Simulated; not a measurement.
# Mg2Cu4O6, PBE: a self-consistent calculation at fixed positions

Program: an electronic-structure code (development build), plane waves with its own PAW datasets. The cell is a slab in vacuum. It was generated, and needn't be a real material.

## Input

Lengths are in Å, energies in eV and positions fractional. Keys for the starting density, mixing and convergence are left out.

```yaml
crystal:
  lattice:
    - [4.086483, 0.0, 0.0]
    - [0.092208, -3.18827, 0.0]
    - [0.0, 0.0, 20.82648]
  atoms:
    - { symbol: Mg, position: [0.246966, 0.330405, 0.036089] }
    - { symbol: Mg, position: [0.742461, 0.535622, 0.255727] }
    - { symbol: Cu, position: [0.738022, 0.683042, 0.416829] }
    - { symbol: Cu, position: [0.734603, 0.794686, 0.103538] }
    - { symbol: Cu, position: [0.21851, 0.068695, 0.336286] }
    - { symbol: Cu, position: [0.261003, 0.085523, 0.192788] }
    - { symbol: O, position: [0.714872, 0.457033, 0.03957] }
    - { symbol: O, position: [0.250674, 0.485519, 0.256888] }
    - { symbol: O, position: [0.239119, 0.742875, 0.413558] }
    - { symbol: O, position: [0.274847, 0.811267, 0.10421] }
    - { symbol: O, position: [0.772796, 0.043732, 0.330103] }
    - { symbol: O, position: [0.729553, 0.081656, 0.195847] }
kpoints:
  mp_grid: { grid: [5, 6, 1], shift: [0.5, 0.5, 0.0] }
magnetization:
  spin_polarized: false
scf:
  occupations: { method: fermi_dirac }
  lower_state_search: "off"
hamiltonian:
  pseudopotentials: { kind: paw }
  xc: pbe
basis:
  ecutwfc: 420
```

## Result

- Free energy: -33748.8188 eV per cell, -2812.4016 eV per atom (its zero depends on the PAW datasets)
- Energy extrapolated to zero smearing: -33748.7188 eV per cell
- Valence electrons: 132
- k-points at the start of the run: 15
- Spin: not polarised

Electrons near each atom are the smooth valence density's integral over a sphere (radii in Å: Mg 1.40, Cu 1.40, O 0.95). The spheres may overlap, only waves up to 11 Å⁻¹ are summed, and the values aren't ionic charges.

| Atom | Electrons |
|---|---|
| Mg 1 | 9.27 |
| Mg 2 | 9.81 |
| Cu 3 | 18.27 |
| Cu 4 | 19.37 |
| Cu 5 | 18.92 |
| Cu 6 | 19.09 |
| O 7 | 5.71 |
| O 8 | 5.69 |
| O 9 | 5.52 |
| O 10 | 5.68 |
| O 11 | 5.64 |
| O 12 | 5.70 |

Long-wave Fourier components of the smooth valence density, as its integral over the cell times exp(-iG·r), in electrons:

| h k l | d, Å | Re | Im |
|---|---|---|---|
| 0 0 1 | 20.826 | 9.06 | -91.8 |
| 0 0 2 | 10.413 | -13.4 | -2.73 |
| 0 0 3 | 6.942 | 7.33 | -29.6 |
| 0 0 4 | 5.207 | -17.4 | -2.57 |
| 0 0 5 | 4.165 | 11.1 | -9.97 |
| 1 0 0 | 4.085 | -2.51 | 0.37 |
| 1 0 1 | 4.008 | -9.71 | -0.84 |
| 1 0 -1 | 4.008 | 0.31 | -2.44 |
| 1 0 2 | 3.803 | 0.12 | 22.2 |
| 1 0 -2 | 3.803 | -4.21 | 9.33 |
| 1 0 3 | 3.521 | 24.9 | -4.66 |
| 1 0 -3 | 3.521 | -14.3 | -9.09 |
| 0 0 6 | 3.471 | -14.2 | -14.2 |
| 1 0 4 | 3.214 | -3.99 | -10.9 |

This state isn't known to be the ground state.
